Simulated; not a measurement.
# N, r2SCAN: a self-consistent calculation at fixed positions

Program: an electronic-structure code (development build), plane waves with its own PAW datasets. The cell is a known structure type with other elements put in, at an estimated volume. It was generated, and needn't be a real material.

## Input

Lengths are in Å, energies in eV and positions fractional. Keys for the starting density, mixing and convergence are left out.

```yaml
crystal:
  lattice:
    - [-1.370483, 1.370483, 1.130605]
    - [1.370483, -1.370483, 1.130605]
    - [1.370483, 1.370483, -1.130605]
  atoms:
    - { symbol: "N", position: [0.0, 0.0, 0.0] }
kpoints:
  mp_grid: { grid: [10, 10, 9], shift: [0.0, 0.0, 0.5] }
magnetization:
  spin_polarized: false
scf:
  occupations: { method: fermi_dirac }
  lower_state_search: "off"
hamiltonian:
  pseudopotentials: { kind: paw }
  xc: r2scan
basis:
  ecutwfc: 500
```

## Result

- Free energy: -380.0812 eV per cell, -380.0812 eV per atom (its zero depends on the PAW datasets)
- Energy extrapolated to zero smearing: -380.0699 eV per cell
- Valence electrons: 5
- k-points at the start of the run: 251
- Spin: not polarised

Electrons near each atom are the smooth valence density's integral over a sphere (radii in Å: N 1.02). The spheres may overlap, only waves up to 11 Å⁻¹ are summed, and the values aren't ionic charges.

| Atom | Electrons |
|---|---|
| N 1 | 4.17 |

Long-wave Fourier components of the smooth valence density, as its integral over the cell times exp(-iG·r), in electrons:

| h k l | d, Å | Re | Im |
|---|---|---|---|
| 0 0 1 | 1.938 | 1.76 | 0.00 |
| 1 -1 0 | 1.938 | 1.76 | 0.00 |
| 0 1 0 | 1.744 | 1.44 | 0.00 |
| 0 1 -1 | 1.744 | 1.43 | 0.00 |
| 1 0 0 | 1.744 | 1.44 | 0.00 |
| 1 0 -1 | 1.744 | 1.43 | 0.00 |
| 1 -1 1 | 1.371 | 0.71 | 0.00 |
| 1 -1 -1 | 1.371 | 0.71 | 0.00 |
| 1 1 -1 | 1.131 | 0.38 | 0.00 |
| 0 1 1 | 1.078 | 0.28 | 0.00 |
| 0 1 -2 | 1.078 | 0.28 | 0.00 |
| 1 0 1 | 1.078 | 0.28 | 0.00 |
| 1 0 -2 | 1.078 | 0.28 | 0.00 |
| 1 -2 0 | 1.078 | 0.28 | 0.00 |

This state isn't known to be the ground state.
